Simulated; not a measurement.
# MgSn3, HSE06: a self-consistent calculation at fixed positions

Program: an electronic-structure code (development build), plane waves with its own PAW datasets. The cell is a known structure type with other elements put in, at an estimated volume. It was generated, and needn't be a real material.

## Input

Lengths are in Å, energies in eV and positions fractional. Keys for the starting density, mixing and convergence are left out.

```yaml
crystal:
  lattice:
    - [4.470583, 0.0, 0.0]
    - [0.0, 4.470583, 0.0]
    - [0.0, 0.0, 4.470583]
  atoms:
    - { symbol: Mg, position: [0.0, 0.0, 0.0] }
    - { symbol: Sn, position: [0.0, 0.5, 0.5] }
    - { symbol: Sn, position: [0.5, 0.0, 0.5] }
    - { symbol: Sn, position: [0.5, 0.5, 0.0] }
kpoints:
  mp_grid: { grid: [2, 2, 2], shift: [0, 0, 0] }
magnetization:
  spin_polarized: false
scf:
  occupations: { method: fermi_dirac }
hamiltonian:
  pseudopotentials: { kind: paw }
  xc: hse06
basis:
  ecutwfc: 420
```

## Result

The hybrid ran on the mesh above. Its free energy and density were then corrected to a 4×4×4 mesh, by adding the change that a PBE run showed between the two meshes.

- Free energy: -20008.6176 eV per cell, -5002.1544 eV per atom (its zero depends on the PAW datasets)
- Valence electrons: 52
- k-points at the start of the run: 4
- Spin: not polarised

Electrons near each atom are the smooth valence density's integral over a sphere (radii in Å: Mg 1.40, Sn 1.40). The spheres may overlap, only waves up to 11 Å⁻¹ are summed, and the values aren't ionic charges.

| Atom | Electrons |
|---|---|
| Mg 1 | 8.90 |
| Sn 2 | 12.28 |
| Sn 3 | 12.28 |
| Sn 4 | 12.28 |

Long-wave Fourier components of the smooth valence density, as its integral over the cell times exp(-iG·r), in electrons:

| h k l | d, Å | Re | Im |
|---|---|---|---|
| 0 0 1 | 4.471 | -2.39 | 0.00 |
| 0 1 0 | 4.471 | -2.39 | 0.00 |
| 1 0 0 | 4.471 | -2.39 | 0.00 |
| 0 1 1 | 3.161 | -1.34 | 0.00 |
| 0 1 -1 | 3.161 | -1.34 | 0.00 |
| 1 0 1 | 3.161 | -1.34 | 0.00 |
| 1 0 -1 | 3.161 | -1.34 | 0.00 |
| 1 1 0 | 3.161 | -1.34 | 0.00 |
| 1 -1 0 | 3.161 | -1.34 | 0.00 |
| 1 1 1 | 2.581 | 27.7 | 0.00 |
| 1 1 -1 | 2.581 | 27.7 | 0.00 |
| 1 -1 1 | 2.581 | 27.7 | 0.00 |
| 1 -1 -1 | 2.581 | 27.7 | 0.00 |
| 0 0 2 | 2.235 | 24.1 | 0.00 |

This state isn't known to be the ground state.
